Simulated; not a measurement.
# O2S6Sr6P2, r2SCAN: a self-consistent calculation at fixed positions

Program: an electronic-structure code (development build), plane waves with its own PAW datasets. The cell is a known structure type with other elements put in, then strained and with its atoms displaced. It was generated, and needn't be a real material.

## Input

Lengths are in Å, energies in eV and positions fractional. Keys for the starting density, mixing and convergence are left out.

```yaml
crystal:
  lattice:
    - [5.074528, 5.901044, 0.001315]
    - [5.286144, -6.075348, -0.101374]
    - [0.062413, -0.05276, -6.46192]
  atoms:
    - { symbol: O, position: [0.777607, 0.20094, 0.368662] }
    - { symbol: O, position: [0.216403, 0.808029, 0.875739] }
    - { symbol: S, position: [0.629402, 0.367309, 0.725259] }
    - { symbol: S, position: [0.372989, 0.623207, 0.232927] }
    - { symbol: Sr, position: [0.312942, 0.090788, 0.722327] }
    - { symbol: Sr, position: [0.697372, 0.907774, 0.236091] }
    - { symbol: Sr, position: [0.929778, 0.660599, 0.763639] }
    - { symbol: Sr, position: [0.092112, 0.318396, 0.2337] }
    - { symbol: S, position: [0.690737, 0.982466, 0.768755] }
    - { symbol: S, position: [0.301794, 0.0414, 0.307201] }
    - { symbol: S, position: [0.034768, 0.315218, 0.753427] }
    - { symbol: S, position: [0.947657, 0.6716, 0.282358] }
    - { symbol: P, position: [0.796153, 0.194004, 0.641151] }
    - { symbol: P, position: [0.216958, 0.774585, 0.121471] }
    - { symbol: Sr, position: [0.357484, 0.617551, 0.69871] }
    - { symbol: Sr, position: [0.639155, 0.36001, 0.21613] }
kpoints:
  mp_grid: { grid: [3, 3, 3], shift: [0.0, 0.0, 0.0] }
magnetization:
  spin_polarized: false
scf:
  occupations: { method: fermi_dirac }
  lower_state_search: "off"
hamiltonian:
  pseudopotentials: { kind: paw }
  xc: r2scan
basis:
  ecutwfc: 500
```

## Result

- Free energy: -29437.9370 eV per cell, -1839.8711 eV per atom (its zero depends on the PAW datasets)
- Energy extrapolated to zero smearing: -29437.8355 eV per cell
- Valence electrons: 118
- k-points at the start of the run: 14
- Spin: not polarised

Electrons near each atom are the smooth valence density's integral over a sphere (radii in Å: O 0.95, S 1.32, Sr 1.40, P 1.39). The spheres may overlap, only waves up to 11 Å⁻¹ are summed, and the values aren't ionic charges.

| Atom | Electrons |
|---|---|
| O 1 | 5.84 |
| O 2 | 5.90 |
| S 3 | 5.51 |
| S 4 | 5.64 |
| Sr 5 | 8.08 |
| Sr 6 | 8.02 |
| Sr 7 | 8.04 |
| Sr 8 | 8.03 |
| S 9 | 5.61 |
| S 10 | 5.33 |
| S 11 | 5.50 |
| S 12 | 5.34 |
| P 13 | 5.80 |
| P 14 | 5.93 |
| Sr 15 | 8.08 |
| Sr 16 | 8.26 |

Long-wave Fourier components of the smooth valence density, as its integral over the cell times exp(-iG·r), in electrons:

| h k l | d, Å | Re | Im |
|---|---|---|---|
| 0 1 0 | 7.967 | -1.32 | -2.43 |
| 1 0 0 | 7.702 | 1.47 | -0.56 |
| 0 0 1 | 6.460 | -1.95 | -0.01 |
| 1 -1 0 | 5.985 | -18.4 | -0.02 |
| 1 1 0 | 5.177 | 6.38 | 1.60 |
| 0 1 1 | 5.081 | -5.40 | 10.3 |
| 1 0 1 | 4.958 | 9.12 | -5.77 |
| 0 1 -1 | 4.957 | 3.18 | 10.0 |
| 1 0 -1 | 4.941 | -5.86 | -7.17 |
| 1 -1 -1 | 4.426 | -7.39 | -0.82 |
| 1 -1 1 | 4.355 | 6.24 | -5.37 |
| 1 1 1 | 4.078 | 0.29 | 0.98 |
| 1 1 -1 | 4.003 | 0.10 | 0.22 |
| 0 2 0 | 3.984 | -12.7 | -2.99 |

This state isn't known to be the ground state.
